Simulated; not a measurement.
# YGa, PBE: a self-consistent calculation at fixed positions

Program: an electronic-structure code (development build), plane waves with its own PAW datasets. The system is an isolated atom, molecule or cluster in a periodic box.

## Input

Lengths are in Å, energies in eV and positions fractional. Keys for the starting density, mixing and convergence are left out.

```yaml
crystal:
  lattice:
    - [8.26274, 0.0, 0.0]
    - [0.0, 9.623613, 0.0]
    - [0.0, 0.0, 7.615731]
  atoms:
    - { symbol: "Y", position: [0.079302, 0.700958, 0.511482] }
    - { symbol: Ga, position: [0.810004, 0.414786, 0.428145] }
kpoints:
  mp_grid: { grid: [1, 1, 1], shift: [0.0, 0.0, 0.0] }
magnetization:
  spin_polarized: false
scf:
  occupations: { method: fermi_dirac }
  lower_state_search: "off"
hamiltonian:
  pseudopotentials: { kind: paw }
  xc: pbe
basis:
  ecutwfc: 420
```

## Result

- Free energy: -7626.0359 eV per cell, -3813.0179 eV per atom (its zero depends on the PAW datasets)
- Energy extrapolated to zero smearing: -7625.8446 eV per cell
- Valence electrons: 24
- k-points at the start of the run: 1
- Spin: not polarised

Electrons near each atom are the smooth valence density's integral over a sphere (radii in Å: Y 1.40, Ga 1.40). The spheres may overlap, only waves up to 11 Å⁻¹ are summed, and the values aren't ionic charges.

| Atom | Electrons |
|---|---|
| Y 1 | 8.67 |
| Ga 2 | 11.51 |

Long-wave Fourier components of the smooth valence density, as its integral over the cell times exp(-iG·r), in electrons:

| h k l | d, Å | Re | Im |
|---|---|---|---|
| 0 1 0 | 9.624 | -13.7 | 3.11 |
| 1 0 0 | 8.263 | 12.9 | 6.81 |
| 0 0 1 | 7.616 | -20.1 | -4.63 |
| 1 1 0 | 6.269 | 3.34 | -2.88 |
| 1 -1 0 | 6.269 | -15.5 | -13.2 |
| 0 1 1 | 5.972 | 8.45 | 1.38 |
| 0 1 -1 | 5.972 | 14.8 | -6.92 |
| 1 0 1 | 5.600 | -6.14 | -6.98 |
| 1 0 -1 | 5.600 | -16.0 | -4.37 |
| 1 1 1 | 4.840 | -8.06 | 1.56 |
| 1 1 -1 | 4.840 | 2.38 | 2.91 |
| 1 -1 1 | 4.840 | 10.8 | 14.8 |
| 1 -1 -1 | 4.840 | 16.0 | 7.95 |
| 0 2 0 | 4.812 | -0.99 | 5.02 |

This state isn't known to be the ground state.
